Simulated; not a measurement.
# F6CoCs2, HSE06: a self-consistent calculation at fixed positions

Program: an electronic-structure code (development build), plane waves with its own PAW datasets. The cell is a known structure type with other elements put in, at an estimated volume. It was generated, and needn't be a real material.

## Input

Lengths are in Å, energies in eV and positions fractional. Keys for the starting density, mixing and convergence are left out.

```yaml
crystal:
  lattice:
    - [3.004217, 5.203453, 0.0]
    - [-3.004217, 5.203453, 0.0]
    - [0.0, 0.0, 4.712517]
  atoms:
    - { symbol: F, position: [0.1617, 0.6766, 0.7724] }
    - { symbol: F, position: [0.1617, 0.1617, 0.7724] }
    - { symbol: F, position: [0.6766, 0.1617, 0.7724] }
    - { symbol: F, position: [0.8383, 0.3234, 0.2276] }
    - { symbol: F, position: [0.3234, 0.8383, 0.2276] }
    - { symbol: F, position: [0.8383, 0.8383, 0.2276] }
    - { symbol: Co, position: [0.0, 0.0, 0.0] }
    - { symbol: Cs, position: [0.3333, 0.3334, 0.3007] }
    - { symbol: Cs, position: [0.6667, 0.6666, 0.6993] }
kpoints:
  mp_grid: { grid: [2, 2, 3], shift: [0, 0, 0] }
magnetization:
  spin_polarized: false
scf:
  occupations: { method: fermi_dirac, width: 0.0188 }
hamiltonian:
  pseudopotentials: { kind: paw }
  xc: hse06
basis:
  ecutwfc: 420
```

## Result

The hybrid ran on the mesh above. Its free energy and density were then corrected to a 4×4×4 mesh, by adding the change that a PBE run showed between the two meshes.

- Free energy: -21325.0286 eV per cell, -2369.4476 eV per atom (its zero depends on the PAW datasets)
- Valence electrons: 77
- k-points at the start of the run: 6
- Spin: not polarised

Electrons near each atom are the smooth valence density's integral over a sphere (radii in Å: F 0.96, Co 1.39, Cs 1.40). The spheres may overlap, only waves up to 11 Å⁻¹ are summed, and the values aren't ionic charges.

| Atom | Electrons |
|---|---|
| F 1 | 6.65 |
| F 2 | 6.65 |
| F 3 | 6.65 |
| F 4 | 6.65 |
| F 5 | 6.65 |
| F 6 | 6.65 |
| Co 7 | 16.59 |
| Cs 8 | 6.70 |
| Cs 9 | 6.70 |

Long-wave Fourier components of the smooth valence density, as the integral over the cell of the density times exp(-iG·r), in electrons:

| h k l | d, Å | Re | Im |
|---|---|---|---|
| 0 1 0 | 5.204 | 16.7 | 0.00 |
| 1 0 0 | 5.204 | 16.7 | 0.00 |
| 1 1 0 | 5.204 | 16.7 | 0.00 |
| 0 0 1 | 4.713 | 16.3 | 0.00 |
| 0 1 1 | 3.493 | 18.2 | 0.00 |
| 0 1 -1 | 3.493 | 12.3 | 0.00 |
| 1 0 1 | 3.493 | 18.1 | 0.00 |
| 1 0 -1 | 3.493 | 12.3 | 0.00 |
| 1 1 1 | 3.493 | 12.3 | 0.00 |
| 1 1 -1 | 3.493 | 18.1 | 0.00 |
| 1 -1 0 | 3.004 | 7.34 | 0.00 |
| 1 2 0 | 3.004 | 7.34 | 0.00 |
| 2 1 0 | 3.004 | 7.34 | 0.00 |
| 0 2 0 | 2.602 | -5.77 | 0.00 |

This state isn't known to be the ground state. Spin polarisation was switched off, and a magnetic state may lie much lower.
